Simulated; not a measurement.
# Cu2Cr2S4, PBE: a self-consistent calculation at fixed positions

Program: an electronic-structure code (development build), plane waves with its own PAW datasets. The cell is disordered. It was generated, and needn't be a real material.

## Input

Lengths are in Å, energies in eV and positions fractional. Keys for the starting density, mixing and convergence are left out.

```yaml
crystal:
  lattice:
    - [5.372872, -0.601733, -0.0661]
    - [-0.373654, 5.323352, -1.217177]
    - [0.216635, 0.114666, 4.656588]
  atoms:
    - { symbol: Cu, position: [0.683876, 0.602407, 0.885579] }
    - { symbol: Cu, position: [0.365914, 0.270623, 0.484706] }
    - { symbol: Cr, position: [0.914004, 0.12954, 0.752605] }
    - { symbol: Cr, position: [0.140488, 0.695583, 0.603078] }
    - { symbol: S, position: [0.57319, 0.852573, 0.383096] }
    - { symbol: S, position: [0.461638, 0.131261, 0.949005] }
    - { symbol: S, position: [0.08892, 0.894444, 0.151988] }
    - { symbol: S, position: [0.812107, 0.359538, 0.275903] }
kpoints:
  mp_grid: { grid: [4, 4, 4], shift: [0.0, 0.0, 0.0] }
magnetization:
  spin_polarized: false
scf:
  occupations: { method: fermi_dirac }
  lower_state_search: "off"
hamiltonian:
  pseudopotentials: { kind: paw }
  xc: pbe
basis:
  ecutwfc: 420
```

## Result

- Free energy: -23609.1665 eV per cell, -2951.1458 eV per atom (its zero depends on the PAW datasets)
- Energy extrapolated to zero smearing: -23609.0026 eV per cell
- Valence electrons: 90
- k-points at the start of the run: 36
- Spin: not polarised

Electrons near each atom are the smooth valence density's integral over a sphere (radii in Å: Cu 1.40, Cr 1.40, S 1.32). The spheres may overlap, only waves up to 11 Å⁻¹ are summed, and the values aren't ionic charges.

| Atom | Electrons |
|---|---|
| Cu 1 | 18.24 |
| Cu 2 | 18.40 |
| Cr 3 | 12.95 |
| Cr 4 | 12.97 |
| S 5 | 5.18 |
| S 6 | 5.27 |
| S 7 | 5.24 |
| S 8 | 5.24 |

Long-wave Fourier components of the smooth valence density, as the integral over the cell of the density times exp(-iG·r), in electrons:

| h k l | d, Å | Re | Im |
|---|---|---|---|
| 1 0 0 | 5.325 | -3.34 | 2.56 |
| 0 1 0 | 5.283 | -5.31 | -4.53 |
| 0 0 1 | 4.567 | -10.5 | 18.8 |
| 1 -1 0 | 4.118 | 14.7 | -14.3 |
| 0 1 -1 | 3.856 | 2.41 | 15.6 |
| 1 0 -1 | 3.473 | 9.26 | 18.1 |
| 1 1 0 | 3.466 | 0.57 | 0.49 |
| 1 0 1 | 3.460 | -7.05 | 32.2 |
| 1 -1 1 | 3.320 | 1.12 | 5.53 |
| 0 1 1 | 3.158 | -6.61 | 8.24 |
| 1 1 -1 | 2.957 | -0.56 | -33.2 |
| 1 -1 -1 | 2.850 | 7.83 | -4.85 |
| 2 0 0 | 2.663 | -5.96 | 1.59 |
| 0 2 0 | 2.641 | -17.0 | -19.6 |

This state isn't known to be the ground state. Spin polarisation was switched off, and a magnetic state may lie much lower.
